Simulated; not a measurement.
# Mn2Cr4S8Cd, r2SCAN +U: a self-consistent calculation at fixed positions

Program: an electronic-structure code (development build), plane waves with its own PAW datasets. The cell is a crystal's, with a point defect. It was generated, and needn't be a real material.

## Input

Lengths are in Å, energies in eV and positions fractional. Keys for the starting density, mixing and convergence are left out.

```yaml
crystal:
  lattice:
    - [-0.034643, 5.243243, 5.250499]
    - [5.32965, -0.023992, 5.239848]
    - [5.319833, 5.222776, -0.014176]
  atoms:
    - { symbol: Mn, position: [0.004875, 0.006735, 0.998436] }
    - { symbol: Mn, position: [0.235426, 0.280283, 0.257549] }
    - { symbol: Cr, position: [0.655305, 0.599193, 0.63059] }
    - { symbol: Cr, position: [0.113247, 0.661486, 0.602881] }
    - { symbol: Cr, position: [0.619292, 0.660047, 0.080024] }
    - { symbol: Cr, position: [0.641959, 0.124438, 0.579258] }
    - { symbol: S, position: [0.385215, 0.387644, 0.372717] }
    - { symbol: S, position: [0.43088, 0.802265, 0.889225] }
    - { symbol: S, position: [0.362189, 0.380643, 0.860942] }
    - { symbol: S, position: [0.861149, 0.385269, 0.894574] }
    - { symbol: S, position: [0.819018, 0.374515, 0.400364] }
    - { symbol: S, position: [0.879562, 0.823065, 0.863718] }
    - { symbol: S, position: [0.356443, 0.881862, 0.387213] }
    - { symbol: S, position: [0.860432, 0.849906, 0.426969] }
    - { symbol: Cd, position: [0.766411, 0.789299, 0.218688] }
kpoints:
  mp_grid: { grid: [3, 3, 3], shift: [0.0, 0.0, 0.5] }
magnetization:
  spin_polarized: false
scf:
  occupations: { method: fermi_dirac }
  lower_state_search: "off"
hamiltonian:
  pseudopotentials: { kind: paw }
  xc: r2scan
  hubbard:
    projectors: all-electron-ortho-atomic
    sites:
      - { species: Cr, l: d, u: 6.99, j: 0.9 }
      - { species: Mn, l: d, u: 7.61, j: 0.98 }
basis:
  ecutwfc: 500
```

## Result

- Free energy: -36824.8785 eV per cell, -2454.9919 eV per atom (its zero depends on the PAW datasets)
- Energy extrapolated to zero smearing: -36824.8385 eV per cell
- Valence electrons: 154
- k-points at the start of the run: 14
- Spin: not polarised

Electrons near each atom are the smooth valence density's integral over a sphere (radii in Å: Mn 1.40, Cr 1.40, S 1.32, Cd 1.40). The spheres may overlap, only waves up to 11 Å⁻¹ are summed, and the values aren't ionic charges.

| Atom | Electrons |
|---|---|
| Mn 1 | 14.23 |
| Mn 2 | 14.10 |
| Cr 3 | 13.15 |
| Cr 4 | 13.17 |
| Cr 5 | 13.63 |
| Cr 6 | 13.09 |
| S 7 | 5.41 |
| S 8 | 5.55 |
| S 9 | 5.26 |
| S 10 | 5.39 |
| S 11 | 5.51 |
| S 12 | 5.66 |
| S 13 | 5.39 |
| S 14 | 5.76 |
| Cd 15 | 19.38 |

Eigenvalues of the Hubbard occupation matrices (for one spin):

- Mn 1 3d: 0.03 0.04 0.90 0.96 0.98
- Mn 2 3d: 0.09 0.13 0.48 0.99 0.99
- Cr 3 3d: 0.05 0.17 0.19 0.97 0.98
- Cr 4 3d: 0.05 0.15 0.19 0.97 0.98
- Cr 5 3d: 0.10 0.14 0.44 0.73 0.98
- Cr 6 3d: 0.04 0.15 0.16 0.98 0.98

Long-wave Fourier components of the smooth valence density, as its integral over the cell times exp(-iG·r), in electrons:

| h k l | d, Å | Re | Im |
|---|---|---|---|
| 1 0 0 | 6.121 | -0.36 | 26.8 |
| 0 1 0 | 6.105 | -3.50 | 26.1 |
| 0 0 1 | 6.090 | -3.52 | -12.3 |
| 1 1 1 | 6.068 | 0.50 | 6.08 |
| 0 1 1 | 5.342 | 9.54 | 0.59 |
| 1 1 0 | 5.252 | -14.9 | 6.17 |
| 1 0 1 | 5.245 | 9.04 | 1.06 |
| 1 -1 0 | 3.758 | 38.4 | 1.75 |
| 1 0 -1 | 3.754 | 8.68 | 1.77 |
| 1 2 1 | 3.736 | 8.78 | -3.70 |
| 1 1 2 | 3.727 | 37.9 | -0.71 |
| 0 1 -1 | 3.713 | 9.82 | 12.1 |
| 2 1 1 | 3.710 | 9.40 | 6.42 |
| 1 -1 -1 | 3.222 | 22.3 | 38.9 |

This state isn't known to be the ground state.
